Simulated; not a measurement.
# Lu2Pt2Si4, a composed functional: a self-consistent calculation at fixed positions

Program: an electronic-structure code (development build), plane waves with its own PAW datasets. The cell is a known structure type with other elements put in, at an estimated volume, with no exact symmetry. It was generated, and needn't be a real material.

## Input

Lengths are in Å, energies in eV and positions fractional. Keys for the starting density, mixing and convergence are left out.

```yaml
crystal:
  lattice:
    - [4.024706, -0.05726036, 0.04067686]
    - [2.12397644, -7.91569027, 0.10929759]
    - [-0.04020248, 0.04510177, -4.01060037]
  atoms:
    - { symbol: Lu, position: [0.112963, 0.789061, 0.752314] }
    - { symbol: Lu, position: [0.889138, 0.219505, 0.253974] }
    - { symbol: Pt, position: [0.263538, 0.374625, 0.723223] }
    - { symbol: Pt, position: [0.669405, 0.625569, 0.228673] }
    - { symbol: Si, position: [0.724243, 0.512965, 0.758533] }
    - { symbol: Si, position: [0.302575, 0.482657, 0.274006] }
    - { symbol: Si, position: [0.466846, 0.105558, 0.730432] }
    - { symbol: Si, position: [0.561039, 0.924901, 0.245394] }
kpoints:
  mp_grid: { grid: [5, 3, 5], shift: [0.0, 0.5, 0.0] }
magnetization:
  spin_polarized: false
scf:
  occupations: { method: fermi_dirac, width: 0.1248 }
  lower_state_search: "off"
hamiltonian:
  pseudopotentials: { kind: paw }
  xc: { exchange: rpbe, correlation: pbe }
basis:
  ecutwfc: 420
```

## Result

- Free energy: -57120.8136 eV per cell, -7140.1017 eV per atom (its zero depends on the PAW datasets)
- Energy extrapolated to zero smearing: -57120.7504 eV per cell
- Valence electrons: 102
- k-points at the start of the run: 38
- Spin: not polarised

Electrons near each atom are the smooth valence density's integral over a sphere (radii in Å: Lu 1.40, Pt 1.40, Si 1.40). The spheres may overlap, only waves up to 11 Å⁻¹ are summed, and the values aren't ionic charges.

| Atom | Electrons |
|---|---|
| Lu 1 | 22.91 |
| Lu 2 | 23.01 |
| Pt 3 | 18.08 |
| Pt 4 | 17.92 |
| Si 5 | 5.02 |
| Si 6 | 5.03 |
| Si 7 | 3.96 |
| Si 8 | 3.60 |

Long-wave Fourier components of the smooth valence density, as its integral over the cell times exp(-iG·r), in electrons:

| h k l | d, Å | Re | Im |
|---|---|---|---|
| 0 1 0 | 7.883 | -14.3 | -0.90 |
| 0 0 1 | 4.009 | -1.06 | -0.09 |
| 0 2 0 | 3.942 | -30.3 | 1.69 |
| 1 1 0 | 3.925 | 16.0 | -3.06 |
| 1 0 0 | 3.872 | 17.8 | -1.38 |
| 0 1 -1 | 3.606 | 18.1 | 2.82 |
| 0 1 1 | 3.542 | -17.5 | 4.43 |
| 1 2 0 | 3.239 | 4.97 | 6.10 |
| 1 -1 0 | 3.152 | 2.40 | 3.83 |
| 0 2 -1 | 2.842 | 32.4 | -3.24 |
| 1 1 -1 | 2.840 | 36.9 | 0.63 |
| 1 0 -1 | 2.804 | -39.3 | -1.29 |
| 0 2 1 | 2.780 | -31.8 | -2.27 |
| 1 1 1 | 2.771 | -34.9 | -5.52 |

This state isn't known to be the ground state.
